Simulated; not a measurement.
# Cl6Bi2Pb2, r2SCAN: a self-consistent calculation at fixed positions

Program: an electronic-structure code (development build), plane waves with its own PAW datasets. The cell is a known structure type with other elements put in, then strained and with its atoms displaced. It was generated, and needn't be a real material.

## Input

Lengths are in Å, energies in eV and positions fractional. Keys for the starting density, mixing and convergence are left out.

```yaml
crystal:
  lattice:
    - [4.20263, 0.002036, 0.018156]
    - [2.098039, -6.769736, 0.034381]
    - [-0.046547, 0.040312, -10.85516]
  atoms:
    - { symbol: Cl, position: [0.922213, 0.187332, 0.725124] }
    - { symbol: Cl, position: [0.095775, 0.817883, 0.243155] }
    - { symbol: Bi, position: [0.279509, 0.468414, 0.757034] }
    - { symbol: Bi, position: [0.774533, 0.496267, 0.264013] }
    - { symbol: Cl, position: [0.642162, 0.705916, 0.920367] }
    - { symbol: Cl, position: [0.354679, 0.293, 0.421603] }
    - { symbol: Cl, position: [0.361411, 0.28643, 0.055585] }
    - { symbol: Cl, position: [0.643346, 0.723936, 0.563398] }
    - { symbol: Pb, position: [0.03386, 0.992669, 0.995075] }
    - { symbol: Pb, position: [0.033375, 0.029442, 0.498064] }
kpoints:
  mp_grid: { grid: [5, 3, 2], shift: [0.5, 0.0, 0.0] }
magnetization:
  spin_polarized: false
scf:
  occupations: { method: fermi_dirac, width: 0.0347 }
  lower_state_search: "off"
hamiltonian:
  pseudopotentials: { kind: paw }
  xc: r2scan
basis:
  ecutwfc: 500
```

## Result

- Free energy: -55171.0456 eV per cell, -5517.1046 eV per atom (its zero depends on the PAW datasets)
- Energy extrapolated to zero smearing: -55171.0298 eV per cell
- Valence electrons: 100
- k-points at the start of the run: 16
- Spin: not polarised

Electrons near each atom are the smooth valence density's integral over a sphere (radii in Å: Cl 1.28, Bi 1.40, Pb 1.40). The spheres may overlap, only waves up to 11 Å⁻¹ are summed, and the values aren't ionic charges.

| Atom | Electrons |
|---|---|
| Cl 1 | 6.21 |
| Cl 2 | 6.15 |
| Bi 3 | 12.57 |
| Bi 4 | 12.55 |
| Cl 5 | 6.16 |
| Cl 6 | 6.19 |
| Cl 7 | 6.14 |
| Cl 8 | 6.14 |
| Pb 9 | 11.75 |
| Pb 10 | 11.81 |

Long-wave Fourier components of the smooth valence density, as its integral over the cell times exp(-iG·r), in electrons:

| h k l | d, Å | Re | Im |
|---|---|---|---|
| 0 0 1 | 10.855 | -1.28 | 0.54 |
| 0 1 0 | 6.771 | -2.65 | -4.39 |
| 0 1 -1 | 5.764 | -2.99 | 2.43 |
| 0 1 1 | 5.726 | 3.10 | 2.89 |
| 0 0 2 | 5.427 | 2.29 | 3.58 |
| 0 1 -2 | 4.250 | 33.2 | 4.00 |
| 0 1 2 | 4.219 | 32.2 | -3.09 |
| 1 0 0 | 4.015 | 14.1 | -4.29 |
| 1 1 0 | 4.013 | 12.4 | -5.39 |
| 1 1 -1 | 3.776 | 8.60 | 3.28 |
| 1 0 -1 | 3.773 | -9.31 | 1.04 |
| 1 0 1 | 3.758 | 7.50 | -5.09 |
| 1 1 1 | 3.751 | -7.35 | 4.47 |
| 0 0 3 | 3.618 | 3.03 | 1.06 |

This state isn't known to be the ground state.
